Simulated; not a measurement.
# PtIn2, PBE with spin-orbit coupling: a self-consistent calculation at fixed positions

Program: an electronic-structure code (development build), plane waves with its own PAW datasets. The cell matches entry 9009697 of the Crystallography Open Database, at 0.985 times its volume per atom.

## Input

Lengths are in Å, energies in eV and positions fractional. Keys for the starting density, mixing and convergence are left out.

```yaml
crystal:
  lattice:
    - [0.0, 3.16561919, 3.16561919]
    - [3.16561919, 0.0, 3.16561919]
    - [3.16561919, 3.16561919, 0.0]
  atoms:
    - { symbol: Pt, position: [0.0, 0.0, 0.0] }
    - { symbol: In, position: [0.25, 0.25, 0.25] }
    - { symbol: In, position: [0.75, 0.75, 0.75] }
kpoints:
  mp_grid: { grid: [5, 5, 5], shift: [0.0, 0.0, 0.0] }
magnetization:
  noncollinear: true
  spin_orbit: true
scf:
  occupations: { method: fermi_dirac }
hamiltonian:
  pseudopotentials: { kind: paw_fr }
  xc: pbe
basis:
  ecutwfc: 420
```

## Result

- Free energy: -23758.4664 eV per cell, -7919.4888 eV per atom (its zero depends on the PAW datasets)
- Energy extrapolated to zero smearing: -23758.4473 eV per cell
- Valence electrons: 44
- k-points at the start of the run: 10
- Spin: spinor wavefunctions, with every site's spin moment under 0.01 μB

Electrons near each atom are the smooth valence density's integral over a sphere (radii in Å: Pt 1.40, In 1.40). The spheres may overlap, only waves up to 11 Å⁻¹ are summed, and the values aren't ionic charges.

| Atom | Electrons |
|---|---|
| Pt 1 | 17.16 |
| In 2 | 11.58 |
| In 3 | 11.58 |

Long-wave Fourier components of the smooth valence density, as its integral over the cell times exp(-iG·r), in electrons:

| h k l | d, Å | Re | Im |
|---|---|---|---|
| 1 1 1 | 3.655 | 12.7 | 0.00 |
| 0 0 1 | 3.655 | 12.7 | 0.00 |
| 0 1 0 | 3.655 | 12.7 | 0.00 |
| 1 0 0 | 3.655 | 12.7 | 0.00 |
| 0 1 1 | 3.166 | -4.37 | 0.00 |
| 1 0 1 | 3.166 | -4.37 | 0.00 |
| 1 1 0 | 3.166 | -4.37 | 0.00 |
| 0 1 -1 | 2.238 | 18.6 | 0.00 |
| 1 0 -1 | 2.238 | 18.6 | 0.00 |
| 1 1 2 | 2.238 | 18.6 | 0.00 |
| 1 2 1 | 2.238 | 18.6 | 0.00 |
| 1 -1 0 | 2.238 | 18.6 | 0.00 |
| 2 1 1 | 2.238 | 18.6 | 0.00 |
| 0 1 2 | 1.909 | 5.77 | 0.00 |

This state isn't known to be the ground state.
